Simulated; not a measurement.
# Fe8Ti4, r2SCAN +U: a self-consistent calculation at fixed positions

Program: an electronic-structure code (development build), plane waves with its own PAW datasets. The cell is disordered. It was generated, and needn't be a real material.

## Input

Lengths are in Å, energies in eV and positions fractional. Keys for the starting density, mixing and convergence are left out.

```yaml
crystal:
  lattice:
    - [5.914002, 0.498155, -0.80443]
    - [1.070568, 4.922379, 0.272628]
    - [0.460175, -1.232607, 5.314879]
  atoms:
    - { symbol: Fe, position: [0.865234, 0.631301, 0.939305] }
    - { symbol: Fe, position: [0.254368, 0.177414, 0.927683] }
    - { symbol: Ti, position: [0.563354, 0.862939, 0.663236] }
    - { symbol: Ti, position: [0.363251, 0.363166, 0.589722] }
    - { symbol: Ti, position: [0.674709, 0.301528, 0.046138] }
    - { symbol: Ti, position: [0.961285, 0.970329, 0.728428] }
    - { symbol: Fe, position: [0.04372, 0.19673, 0.277815] }
    - { symbol: Fe, position: [0.808852, 0.921715, 0.30327] }
    - { symbol: Fe, position: [0.239518, 0.658327, 0.96982] }
    - { symbol: Fe, position: [0.756157, 0.379515, 0.547901] }
    - { symbol: Fe, position: [0.427156, 0.980056, 0.255424] }
    - { symbol: Fe, position: [0.193196, 0.750154, 0.37651] }
kpoints:
  mp_grid: { grid: [3, 4, 4], shift: [0.0, 0.5, 0.0] }
magnetization:
  spin_polarized: false
scf:
  occupations: { method: gaussian, width: 0.0178 }
  lower_state_search: "off"
hamiltonian:
  pseudopotentials: { kind: paw }
  xc: r2scan
  hubbard:
    projectors: atomic
    sites:
      - { species: Fe, l: d, u_eff: 6.7 }
      - { species: Ti, l: d, u_eff: 6.21 }
basis:
  ecutwfc: 500
```

## Result

- Free energy: -45825.0709 eV per cell, -3818.7559 eV per atom (its zero depends on the PAW datasets)
- Energy extrapolated to zero smearing: -45825.0708 eV per cell
- Valence electrons: 176
- k-points at the start of the run: 24
- Spin: not polarised

Electrons near each atom are the smooth valence density's integral over a sphere (radii in Å: Fe 1.40, Ti 1.40). The spheres may overlap, only waves up to 11 Å⁻¹ are summed, and the values aren't ionic charges.

| Atom | Electrons |
|---|---|
| Fe 1 | 16.17 |
| Fe 2 | 16.27 |
| Ti 3 | 11.28 |
| Ti 4 | 11.26 |
| Ti 5 | 11.02 |
| Ti 6 | 11.41 |
| Fe 7 | 16.33 |
| Fe 8 | 16.48 |
| Fe 9 | 16.24 |
| Fe 10 | 16.19 |
| Fe 11 | 16.45 |
| Fe 12 | 16.36 |

Eigenvalues of the Hubbard occupation matrices (for one spin):

- Fe 1 3d: 0.10 0.75 0.92 0.94 0.96
- Fe 2 3d: 0.14 0.77 0.90 0.94 0.95
- Ti 3 3d: 0.17 0.19 0.26 0.42 0.77
- Ti 4 3d: 0.17 0.23 0.23 0.33 0.79
- Ti 5 3d: 0.13 0.14 0.21 0.35 0.86
- Ti 6 3d: 0.16 0.24 0.29 0.33 0.80
- Fe 7 3d: 0.10 0.78 0.89 0.94 0.95
- Fe 8 3d: 0.17 0.77 0.91 0.93 0.94
- Fe 9 3d: 0.10 0.82 0.87 0.94 0.95
- Fe 10 3d: 0.10 0.82 0.91 0.93 0.95
- Fe 11 3d: 0.15 0.77 0.87 0.94 0.95
- Fe 12 3d: 0.12 0.74 0.91 0.94 0.95

Long-wave Fourier components of the smooth valence density, as its integral over the cell times exp(-iG·r), in electrons:

| h k l | d, Å | Re | Im |
|---|---|---|---|
| 1 0 0 | 5.742 | 11.1 | -6.19 |
| 0 0 1 | 5.412 | 3.20 | -12.3 |
| 0 1 0 | 4.793 | 16.1 | 1.61 |
| 1 1 0 | 4.315 | 2.35 | -0.62 |
| 1 0 -1 | 3.989 | 10.5 | -6.11 |
| 1 0 1 | 3.890 | 0.66 | -16.7 |
| 0 1 -1 | 3.859 | -8.41 | 24.3 |
| 1 1 -1 | 3.634 | -11.2 | 6.70 |
| 0 1 1 | 3.367 | -6.81 | -18.5 |
| 1 -1 0 | 3.261 | -6.15 | -8.41 |
| 1 1 1 | 3.162 | -20.1 | -1.72 |
| 1 -1 1 | 2.896 | 11.3 | 3.03 |
| 2 0 0 | 2.871 | -29.5 | 14.1 |
| 2 1 0 | 2.833 | 18.5 | 0.21 |

A later search on this cell and these settings reached a state 12 meV per atom lower, so the state above isn't the ground state.
